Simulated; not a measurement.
# Zr3Ga, PBE: a self-consistent calculation at fixed positions

Program: an electronic-structure code (development build), plane waves with its own PAW datasets. The cell is a known structure type with other elements put in, then strained and with its atoms displaced. It was generated, and needn't be a real material.

## Input

Lengths are in Å, energies in eV and positions fractional. Keys for the starting density, mixing and convergence are left out.

```yaml
crystal:
  lattice:
    - [4.760247, -0.022437, -0.080115]
    - [-0.022437, 4.68488, -0.019223]
    - [-0.080115, -0.019223, 4.596041]
  atoms:
    - { symbol: Zr, position: [0.00721, 0.511568, 0.504517] }
    - { symbol: Zr, position: [0.479112, 0.97424, 0.475182] }
    - { symbol: Zr, position: [0.486635, 0.484269, 0.992144] }
    - { symbol: Ga, position: [0.002985, 0.013489, 0.014349] }
kpoints:
  mp_grid: { grid: [4, 4, 4], shift: [0.5, 0.5, 0.0] }
magnetization:
  spin_polarized: false
scf:
  occupations: { method: fermi_dirac }
  lower_state_search: "off"
hamiltonian:
  pseudopotentials: { kind: paw }
  xc: pbe
basis:
  ecutwfc: 420
```

## Result

- Free energy: -16334.7372 eV per cell, -4083.6843 eV per atom (its zero depends on the PAW datasets)
- Energy extrapolated to zero smearing: -16334.6608 eV per cell
- Valence electrons: 49
- k-points at the start of the run: 32
- Spin: not polarised

Electrons near each atom are the smooth valence density's integral over a sphere (radii in Å: Zr 1.40, Ga 1.40). The spheres may overlap, only waves up to 11 Å⁻¹ are summed, and the values aren't ionic charges.

| Atom | Electrons |
|---|---|
| Zr 1 | 9.87 |
| Zr 2 | 9.87 |
| Zr 3 | 9.88 |
| Ga 4 | 11.82 |

Long-wave Fourier components of the smooth valence density, as its integral over the cell times exp(-iG·r), in electrons:

| h k l | d, Å | Re | Im |
|---|---|---|---|
| 1 0 0 | 4.758 | 2.34 | -2.54 |
| 0 1 0 | 4.685 | 2.19 | 0.27 |
| 0 0 1 | 4.594 | 2.37 | -1.67 |
| 1 0 -1 | 3.363 | 3.07 | 0.42 |
| 1 -1 0 | 3.354 | 3.07 | 0.58 |
| 1 1 0 | 3.322 | 3.28 | -0.91 |
| 0 1 -1 | 3.294 | 3.13 | -0.61 |
| 0 1 1 | 3.266 | 3.36 | -5.28 |
| 1 0 1 | 3.250 | 2.90 | 0.43 |
| 1 -1 -1 | 2.733 | 24.0 | 0.32 |
| 1 1 -1 | 2.731 | 24.0 | 0.82 |
| 1 -1 1 | 2.686 | 23.7 | 0.59 |
| 1 1 1 | 2.654 | 22.5 | 0.97 |
| 2 0 0 | 2.379 | 20.4 | 1.20 |

This state isn't known to be the ground state.
